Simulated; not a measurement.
# Pb2Ag2Br2O2, a composed functional: a self-consistent calculation at fixed positions

Program: an electronic-structure code (development build), plane waves with its own PAW datasets. The cell matches entry 1509154 of the Crystallography Open Database, at 1.046 times its volume per atom.

## Input

Lengths are in Å, energies in eV and positions fractional. Keys for the starting density, mixing and convergence are left out.

```yaml
crystal:
  lattice:
    - [4.04164, 0.0, 0.0]
    - [0.0, 4.04164, 0.0]
    - [0.0, 0.0, 11.238622]
  atoms:
    - { symbol: Pb, position: [0.25, 0.25, 0.8912] }
    - { symbol: Pb, position: [0.75, 0.75, 0.1088] }
    - { symbol: Ag, position: [0.25, 0.25, 0.3447] }
    - { symbol: Ag, position: [0.75, 0.75, 0.6553] }
    - { symbol: Br, position: [0.25, 0.25, 0.596] }
    - { symbol: Br, position: [0.75, 0.75, 0.404] }
    - { symbol: O, position: [0.75, 0.25, 0.0] }
    - { symbol: O, position: [0.25, 0.75, 0.0] }
kpoints:
  mp_grid: { grid: [3, 3, 1], shift: [0, 0, 0] }
magnetization:
  spin_polarized: false
scf:
  occupations: { method: fermi_dirac, width: 0.0223 }
hamiltonian:
  pseudopotentials: { kind: paw }
  xc: { exchange: pbe, correlation: pbe, exx: { coeff: 0.428 } }
basis:
  ecutwfc: 420
```

## Result

The hybrid ran on the mesh above. Its free energy and density were then corrected to a 5×5×2 mesh, by adding the change that a PBE run showed between the two meshes.

- Free energy: -45711.8190 eV per cell, -5713.9774 eV per atom (its zero depends on the PAW datasets)
- Valence electrons: 92
- k-points at the start of the run: 3
- Spin: not polarised

Electrons near each atom are the smooth valence density's integral over a sphere (radii in Å: Pb 1.40, Ag 1.40, Br 1.40, O 0.95). The spheres may overlap, only waves up to 11 Å⁻¹ are summed, and the values aren't ionic charges.

| Atom | Electrons |
|---|---|
| Pb 1 | 11.88 |
| Pb 2 | 11.88 |
| Ag 3 | 17.82 |
| Ag 4 | 17.82 |
| Br 5 | 6.12 |
| Br 6 | 6.12 |
| O 7 | 5.67 |
| O 8 | 5.67 |

Long-wave Fourier components of the smooth valence density, as its integral over the cell times exp(-iG·r), in electrons:

| h k l | d, Å | Re | Im |
|---|---|---|---|
| 0 0 1 | 11.239 | 0.91 | 0.00 |
| 0 0 2 | 5.619 | 7.49 | 0.00 |
| 0 1 1 | 3.803 | -7.72 | 0.00 |
| 0 1 -1 | 3.803 | 7.72 | 0.00 |
| 1 0 1 | 3.803 | -7.72 | 0.00 |
| 1 0 -1 | 3.803 | 7.72 | 0.00 |
| 0 0 3 | 3.746 | 32.0 | 0.00 |
| 0 1 2 | 3.281 | 34.7 | 0.00 |
| 0 1 -2 | 3.281 | -34.7 | 0.00 |
| 1 0 2 | 3.281 | 34.7 | 0.00 |
| 1 0 -2 | 3.281 | -34.7 | 0.00 |
| 1 1 0 | 2.858 | -35.1 | 0.00 |
| 1 -1 0 | 2.858 | 35.1 | 0.00 |
| 0 0 4 | 2.810 | -25.5 | 0.00 |

This state isn't known to be the ground state.
